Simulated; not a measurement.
# TbB2Co3, a composed functional: a self-consistent calculation at fixed positions

Program: an electronic-structure code (development build), plane waves with its own PAW datasets. The cell is strained, with displaced atoms. It was generated, and needn't be a real material.

## Input

Lengths are in Å, energies in eV and positions fractional. Keys for the starting density, mixing and convergence are left out.

```yaml
crystal:
  lattice:
    - [5.06018, -0.006047, -0.061199]
    - [-2.535327, 4.410175, 0.000424]
    - [-0.036491, -0.020776, 3.055052]
  atoms:
    - { symbol: Tb, position: [0.009366, 0.99608, 0.009439] }
    - { symbol: B, position: [0.329329, 0.661722, 0.999387] }
    - { symbol: B, position: [0.67531, 0.331816, 0.028784] }
    - { symbol: Co, position: [0.506306, 0.002711, 0.496526] }
    - { symbol: Co, position: [0.514244, 0.509955, 0.503517] }
    - { symbol: Co, position: [0.023427, 0.520184, 0.504088] }
kpoints:
  mp_grid: { grid: [4, 4, 6], shift: [0.0, 0.0, 0.0] }
magnetization:
  spin_polarized: false
scf:
  occupations: { method: fermi_dirac, width: 0.0142 }
  lower_state_search: "off"
hamiltonian:
  pseudopotentials: { kind: paw }
  xc:
    exchange: { pbe: { weight: 1.0, kappa: 1.047, mu: 0.2134 } }
    correlation: pbe
basis:
  ecutwfc: 420
```

## Result

- Free energy: -25628.4014 eV per cell, -4271.4002 eV per atom (its zero depends on the PAW datasets)
- Energy extrapolated to zero smearing: -25628.3923 eV per cell
- Valence electrons: 76
- k-points at the start of the run: 52
- Spin: not polarised

Electrons near each atom are the smooth valence density's integral over a sphere (radii in Å: Tb 1.40, B 1.15, Co 1.39). The spheres may overlap, only waves up to 11 Å⁻¹ are summed, and the values aren't ionic charges.

| Atom | Electrons |
|---|---|
| Tb 1 | 16.96 |
| B 2 | 2.95 |
| B 3 | 2.88 |
| Co 4 | 17.19 |
| Co 5 | 17.17 |
| Co 6 | 17.30 |

Long-wave Fourier components of the smooth valence density, as its integral over the cell times exp(-iG·r), in electrons:

| h k l | d, Å | Re | Im |
|---|---|---|---|
| 0 1 0 | 4.407 | -1.93 | 2.85 |
| 1 -1 0 | 4.393 | -2.19 | -0.92 |
| 1 0 0 | 4.383 | -2.00 | -1.11 |
| 0 0 1 | 3.054 | -23.6 | -0.65 |
| 1 -2 0 | 2.543 | 0.37 | -0.34 |
| 1 0 -1 | 2.539 | 20.4 | -0.18 |
| 1 1 0 | 2.538 | 0.79 | 1.73 |
| 2 -1 0 | 2.530 | 0.57 | 1.04 |
| 0 1 -1 | 2.526 | 20.5 | -0.42 |
| 1 -1 -1 | 2.524 | 20.5 | -0.68 |
| 0 1 1 | 2.494 | 19.9 | -3.00 |
| 1 -1 1 | 2.491 | 19.9 | -1.22 |
| 1 0 1 | 2.474 | 20.4 | -0.58 |
| 0 2 0 | 2.203 | 38.5 | -3.86 |

A later search on this cell and these settings reached a state 1.0 meV per atom lower, so the state above isn't the ground state.
